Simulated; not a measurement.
# Nb8, a composed functional: a self-consistent calculation at fixed positions

Program: an electronic-structure code (development build), plane waves with its own PAW datasets. The cell is disordered. It was generated, and needn't be a real material.

## Input

Lengths are in Å, energies in eV and positions fractional. Keys for the starting density, mixing and convergence are left out.

```yaml
crystal:
  lattice:
    - [5.914099, -0.917906, -0.15653]
    - [-0.28579, 5.345374, 0.52688]
    - [0.169295, -0.055608, 4.987489]
  atoms:
    - { symbol: Nb, position: [0.053143, 0.061914, 0.768071] }
    - { symbol: Nb, position: [0.756264, 0.539261, 0.368911] }
    - { symbol: Nb, position: [0.185401, 0.769109, 0.179937] }
    - { symbol: Nb, position: [0.765017, 0.37217, 0.881173] }
    - { symbol: Nb, position: [0.197201, 0.579648, 0.692688] }
    - { symbol: Nb, position: [0.465725, 0.044665, 0.537472] }
    - { symbol: Nb, position: [0.348149, 0.336329, 0.122994] }
    - { symbol: Nb, position: [0.627485, 0.864627, 0.998226] }
kpoints:
  mp_grid: { grid: [3, 4, 4], shift: [0.0, 0.5, 0.0] }
magnetization:
  spin_polarized: false
scf:
  occupations: { method: fermi_dirac }
  lower_state_search: "off"
hamiltonian:
  pseudopotentials: { kind: paw }
  xc: { exchange: pbe, correlation: lyp }
basis:
  ecutwfc: 420
```

## Result

- Free energy: -36397.0072 eV per cell, -4549.6259 eV per atom (its zero depends on the PAW datasets)
- Energy extrapolated to zero smearing: -36396.8577 eV per cell
- Valence electrons: 104
- k-points at the start of the run: 24
- Spin: not polarised

Electrons near each atom are the smooth valence density's integral over a sphere (radii in Å: Nb 1.40). The spheres may overlap, only waves up to 11 Å⁻¹ are summed, and the values aren't ionic charges.

| Atom | Electrons |
|---|---|
| Nb 1 | 11.56 |
| Nb 2 | 11.57 |
| Nb 3 | 11.74 |
| Nb 4 | 11.73 |
| Nb 5 | 11.68 |
| Nb 6 | 11.61 |
| Nb 7 | 11.62 |
| Nb 8 | 11.61 |

Long-wave Fourier components of the smooth valence density, as its integral over the cell times exp(-iG·r), in electrons:

| h k l | d, Å | Re | Im |
|---|---|---|---|
| 1 0 0 | 5.855 | -4.88 | -5.52 |
| 0 1 0 | 5.241 | -4.05 | 2.42 |
| 0 0 1 | 4.971 | 9.99 | 5.19 |
| 1 -1 0 | 4.387 | -9.33 | -8.77 |
| 1 0 1 | 3.841 | -0.41 | 11.9 |
| 0 1 1 | 3.778 | 7.85 | 6.31 |
| 1 0 -1 | 3.739 | 1.13 | -6.67 |
| 1 1 0 | 3.553 | -1.17 | -1.52 |
| 0 1 -1 | 3.457 | -7.79 | -7.03 |
| 1 -1 -1 | 3.381 | 18.0 | 13.0 |
| 1 -1 1 | 3.205 | -3.24 | 4.86 |
| 1 1 1 | 3.002 | 8.36 | 7.10 |
| 2 0 0 | 2.927 | -14.1 | -8.83 |
| 2 -1 0 | 2.819 | 9.05 | -1.07 |

This state isn't known to be the ground state.
